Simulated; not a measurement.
# Br12Sb2La, r2SCAN: a self-consistent calculation at fixed positions

Program: an electronic-structure code (development build), plane waves with its own PAW datasets. The cell is a known structure type with other elements put in, at an estimated volume, with no exact symmetry. It was generated, and needn't be a real material.

## Input

Lengths are in Å, energies in eV and positions fractional. Keys for the starting density, mixing and convergence are left out.

```yaml
crystal:
  lattice:
    - [6.202227, 0.0, 0.0]
    - [-2.874494, 5.765342, 0.0]
    - [-1.949061, -4.077549, 9.977397]
  atoms:
    - { symbol: Br, position: [0.297, 0.864, 0.515] }
    - { symbol: Sb, position: [0.898, 0.617, 0.395] }
    - { symbol: Sb, position: [0.578, 0.264, 0.896] }
    - { symbol: Br, position: [0.18, 0.017, 0.771] }
    - { symbol: Br, position: [0.797, 0.852, 0.515] }
    - { symbol: Br, position: [0.477, 0.5, 0.021] }
    - { symbol: Br, position: [0.633, 0.482, 0.771] }
    - { symbol: Br, position: [0.679, 0.029, 0.771] }
    - { symbol: Br, position: [0.999, 0.382, 0.27] }
    - { symbol: Br, position: [0.501, 0.37, 0.27] }
    - { symbol: Br, position: [0.522, 0.047, 0.021] }
    - { symbol: Br, position: [0.953, 0.835, 0.27] }
    - { symbol: Br, position: [0.975, 0.511, 0.021] }
    - { symbol: La, position: [0.0, 0.0, 0.0] }
    - { symbol: Br, position: [0.843, 0.4, 0.515] }
kpoints:
  mp_grid: { grid: [4, 4, 2], shift: [0.0, 0.5, 0.5] }
magnetization:
  spin_polarized: false
scf:
  occupations: { method: fermi_dirac, width: 0.046 }
  lower_state_search: "off"
hamiltonian:
  pseudopotentials: { kind: paw }
  xc: r2scan
basis:
  ecutwfc: 500
```

## Result

- Free energy: -52761.3505 eV per cell, -3517.4234 eV per atom (its zero depends on the PAW datasets)
- Energy extrapolated to zero smearing: -52761.3382 eV per cell
- Valence electrons: 125
- k-points at the start of the run: 16
- Spin: not polarised

Electrons near each atom are the smooth valence density's integral over a sphere (radii in Å: Br 1.40, Sb 1.40, La 1.40). The spheres may overlap, only waves up to 11 Å⁻¹ are summed, and the values aren't ionic charges.

| Atom | Electrons |
|---|---|
| Br 1 | 6.59 |
| Sb 2 | 15.13 |
| Sb 3 | 15.11 |
| Br 4 | 6.61 |
| Br 5 | 6.61 |
| Br 6 | 6.62 |
| Br 7 | 6.54 |
| Br 8 | 6.60 |
| Br 9 | 6.61 |
| Br 10 | 6.61 |
| Br 11 | 6.63 |
| Br 12 | 6.59 |
| Br 13 | 6.62 |
| La 14 | 8.19 |
| Br 15 | 6.59 |

Long-wave Fourier components of the smooth valence density, as its integral over the cell times exp(-iG·r), in electrons:

| h k l | d, Å | Re | Im |
|---|---|---|---|
| 0 0 1 | 9.977 | 9.62 | -0.87 |
| 0 1 -1 | 5.685 | -3.73 | -39.0 |
| 1 0 -1 | 5.444 | -16.5 | 15.7 |
| 1 -1 0 | 5.368 | -3.26 | -35.1 |
| 0 1 0 | 5.337 | -5.48 | -5.02 |
| 1 0 0 | 5.227 | 5.56 | 23.4 |
| 0 0 2 | 4.989 | 13.4 | 24.2 |
| 1 -1 1 | 4.798 | 4.85 | -0.68 |
| 1 -1 -1 | 4.660 | 4.47 | 3.18 |
| 0 1 -2 | 4.619 | -4.09 | 14.8 |
| 1 0 -2 | 4.429 | 14.8 | 2.71 |
| 0 1 1 | 4.104 | 16.0 | -6.15 |
| 1 0 1 | 4.098 | -17.2 | -20.9 |
| 1 -1 2 | 3.720 | 11.9 | -4.32 |

This state isn't known to be the ground state.
